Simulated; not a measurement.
# Eu2F4, PBE +U: a self-consistent calculation at fixed positions

Program: an electronic-structure code (development build), plane waves with its own PAW datasets. The cell is a known structure type with other elements put in, at an estimated volume. It was generated, and needn't be a real material.

## Input

Lengths are in Å, energies in eV and positions fractional. Keys for the starting density, mixing and convergence are left out.

```yaml
crystal:
  lattice:
    - [3.03444611, 3.03444611, 0.0]
    - [-3.03444611, 3.03444611, 0.0]
    - [0.0, 0.0, 6.06889221]
  atoms:
    - { symbol: Eu, position: [0.0, 0.0, 0.0], spin: 7.0 }
    - { symbol: Eu, position: [0.5, 0.5, 0.5], spin: -7.0 }
    - { symbol: F, position: [0.5, 0.0, 0.25] }
    - { symbol: F, position: [0.0, 0.5, 0.75] }
    - { symbol: F, position: [0.5, 0.0, 0.75] }
    - { symbol: F, position: [0.0, 0.5, 0.25] }
kpoints:
  mp_grid: { grid: [4, 4, 3], shift: [0.5, 0.5, 0.0] }
magnetization:
  spin_polarized: true
scf:
  occupations: { method: fermi_dirac }
hamiltonian:
  pseudopotentials: { kind: paw }
  xc: pbe
  hubbard:
    projectors: all-electron-ortho-atomic
    sites: [{ species: Eu, l: f, u_eff: 2.11 }]
basis:
  ecutwfc: 420
```

## Result

- Free energy: -20777.6396 eV per cell, -3462.9399 eV per atom (its zero depends on the PAW datasets)
- Energy extrapolated to zero smearing: -20777.6386 eV per cell
- Valence electrons: 62
- k-points at the start of the run: 6
- Spin: collinear
- Total spin moment of the cell: about 0.0 μB

Electrons near each atom are the smooth valence density's integral over a sphere (radii in Å: Eu 1.40, F 0.96). The spheres may overlap, only waves up to 11 Å⁻¹ are summed, and the values aren't ionic charges. The spin moments are the program's own, from other spheres that don't overlap.

| Atom | Electrons | Spin moment, μB |
|---|---|---|
| Eu 1 | 14.78 | 6.81 |
| Eu 2 | 14.78 | -6.81 |
| F 3 | 6.69 | 0.00 |
| F 4 | 6.69 | 0.00 |
| F 5 | 6.69 | 0.00 |
| F 6 | 6.69 | 0.00 |

Long-wave Fourier components of the smooth valence density, as its integral over the cell times exp(-iG·r), in electrons:

| h k l | d, Å | Re | Im |
|---|---|---|---|
| 0 1 1 | 3.504 | 22.2 | 0.00 |
| 0 1 -1 | 3.504 | 22.2 | 0.00 |
| 1 0 1 | 3.504 | 22.2 | 0.00 |
| 1 0 -1 | 3.504 | 22.2 | 0.00 |
| 1 1 0 | 3.034 | -2.46 | 0.00 |
| 1 -1 0 | 3.034 | -2.46 | 0.00 |
| 0 0 2 | 3.034 | -2.46 | 0.00 |
| 0 2 0 | 2.146 | 30.8 | 0.00 |
| 2 0 0 | 2.146 | 30.8 | 0.00 |
| 1 1 2 | 2.146 | 30.8 | 0.00 |
| 1 1 -2 | 2.146 | 30.8 | 0.00 |
| 1 -1 2 | 2.146 | 30.8 | 0.00 |
| 1 -1 -2 | 2.146 | 30.8 | 0.00 |
| 1 2 1 | 1.830 | 10.5 | 0.00 |

This state isn't known to be the ground state.
